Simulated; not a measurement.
# V2Ho2O8, LDA: a self-consistent calculation at fixed positions

Program: an electronic-structure code (development build), plane waves with its own PAW datasets. The cell is a known structure type with other elements put in, at an estimated volume. It was generated, and needn't be a real material.

## Input

Lengths are in Å, energies in eV and positions fractional. Keys for the starting density, mixing and convergence are left out.

```yaml
crystal:
  lattice:
    - [0.0, 5.01931436, 0.0]
    - [5.01931436, 0.0, 0.0]
    - [2.50965668, 2.50965668, -5.65303813]
  atoms:
    - { symbol: V, position: [0.375, 0.125, 0.75] }
    - { symbol: V, position: [0.625, 0.875, 0.25] }
    - { symbol: Ho, position: [0.875, 0.625, 0.75] }
    - { symbol: Ho, position: [0.125, 0.375, 0.25] }
    - { symbol: O, position: [0.2091, 0.3437, 0.5966] }
    - { symbol: O, position: [0.8437, 0.1943, 0.0966] }
    - { symbol: O, position: [0.6943, 0.0597, 0.5966] }
    - { symbol: O, position: [0.5597, 0.7091, 0.0966] }
    - { symbol: O, position: [0.7909, 0.6563, 0.4034] }
    - { symbol: O, position: [0.1563, 0.8057, 0.9034] }
    - { symbol: O, position: [0.3057, 0.9403, 0.4034] }
    - { symbol: O, position: [0.4403, 0.2909, 0.9034] }
kpoints:
  mp_grid: { grid: [4, 4, 3], shift: [0.5, 0.5, 0.0] }
magnetization:
  spin_polarized: false
scf:
  occupations: { method: fermi_dirac }
  lower_state_search: "off"
hamiltonian:
  pseudopotentials: { kind: paw }
  xc: lda
basis:
  ecutwfc: 420
```

## Result

- Free energy: -32371.3584 eV per cell, -2697.6132 eV per atom (its zero depends on the PAW datasets)
- Energy extrapolated to zero smearing: -32370.5796 eV per cell
- Valence electrons: 116
- k-points at the start of the run: 24
- Spin: not polarised

Electrons near each atom are the smooth valence density's integral over a sphere (radii in Å: V 1.40, Ho 1.40, O 0.95). The spheres may overlap, only waves up to 11 Å⁻¹ are summed, and the values aren't ionic charges.

| Atom | Electrons |
|---|---|
| V 1 | 15.68 |
| V 2 | 15.68 |
| Ho 3 | 18.83 |
| Ho 4 | 18.83 |
| O 5 | 5.76 |
| O 6 | 5.76 |
| O 7 | 5.76 |
| O 8 | 5.76 |
| O 9 | 5.76 |
| O 10 | 5.76 |
| O 11 | 5.76 |
| O 12 | 5.76 |

Long-wave Fourier components of the smooth valence density, as its integral over the cell times exp(-iG·r), in electrons:

| h k l | d, Å | Re | Im |
|---|---|---|---|
| 0 1 0 | 4.588 | -4.17 | 0.00 |
| 0 1 1 | 4.588 | -4.17 | 0.00 |
| 1 0 0 | 4.588 | 4.17 | 0.00 |
| 1 0 1 | 4.588 | -4.17 | 0.00 |
| 0 1 2 | 3.014 | -0.89 | 0.00 |
| 1 0 2 | 3.014 | 0.89 | 0.00 |
| 0 1 -1 | 3.014 | -0.89 | 0.00 |
| 1 0 -1 | 3.014 | -0.89 | 0.00 |
| 1 1 0 | 3.006 | -43.9 | 0.00 |
| 1 1 2 | 3.006 | 43.9 | 0.00 |
| 1 -1 1 | 3.006 | 43.9 | 0.00 |
| 1 -1 -1 | 3.006 | -43.9 | 0.00 |
| 0 0 2 | 2.826 | -29.6 | 0.00 |
| 0 2 1 | 2.510 | 19.0 | 0.00 |

This state isn't known to be the ground state.
